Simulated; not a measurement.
# Li2SnAu, r2SCAN: a self-consistent calculation at fixed positions

Program: an electronic-structure code (development build), plane waves with its own PAW datasets. The cell is a known structure type with other elements put in, at an estimated volume. It was generated, and needn't be a real material.

## Input

Lengths are in Å, energies in eV and positions fractional. Keys for the starting density, mixing and convergence are left out.

```yaml
crystal:
  lattice:
    - [0.0, 3.240771, 3.240771]
    - [3.240771, 0.0, 3.240771]
    - [3.240771, 3.240771, 0.0]
  atoms:
    - { symbol: Li, position: [0.25, 0.25, 0.25] }
    - { symbol: Li, position: [0.5, 0.5, 0.5] }
    - { symbol: Sn, position: [0.0, 0.0, 0.0] }
    - { symbol: Au, position: [0.75, 0.75, 0.75] }
kpoints:
  mp_grid: { grid: [5, 5, 5], shift: [0.0, 0.0, 0.0] }
magnetization:
  spin_polarized: false
scf:
  occupations: { method: fermi_dirac }
  lower_state_search: "off"
hamiltonian:
  pseudopotentials: { kind: paw }
  xc: r2scan
basis:
  ecutwfc: 500
```

## Result

- Free energy: -19614.6722 eV per cell, -4903.6681 eV per atom (its zero depends on the PAW datasets)
- Energy extrapolated to zero smearing: -19614.6581 eV per cell
- Valence electrons: 39
- k-points at the start of the run: 10
- Spin: not polarised

Electrons near each atom are the smooth valence density's integral over a sphere (radii in Å: Li 1.40, Sn 1.40, Au 1.40). The spheres may overlap, only waves up to 11 Å⁻¹ are summed, and the values aren't ionic charges.

| Atom | Electrons |
|---|---|
| Li 1 | 2.72 |
| Li 2 | 2.72 |
| Sn 3 | 12.34 |
| Au 4 | 17.94 |

Long-wave Fourier components of the smooth valence density, as its integral over the cell times exp(-iG·r), in electrons:

| h k l | d, Å | Re | Im |
|---|---|---|---|
| 0 1 0 | 3.742 | 7.55 | 11.8 |
| 1 0 0 | 3.742 | 7.55 | 11.8 |
| 1 1 1 | 3.742 | 7.55 | -11.8 |
| 0 0 1 | 3.742 | 7.55 | 11.8 |
| 0 1 1 | 3.241 | -3.79 | 0.00 |
| 1 0 1 | 3.241 | -3.79 | 0.00 |
| 1 1 0 | 3.241 | -3.79 | 0.00 |
| 1 1 2 | 2.292 | 17.9 | 0.00 |
| 1 2 1 | 2.292 | 17.9 | 0.00 |
| 1 -1 0 | 2.292 | 17.9 | 0.00 |
| 2 1 1 | 2.292 | 17.9 | 0.00 |
| 0 1 -1 | 2.292 | 17.9 | 0.00 |
| 1 0 -1 | 2.292 | 17.9 | 0.00 |
| 1 2 0 | 1.954 | 3.57 | -5.24 |

This state isn't known to be the ground state.
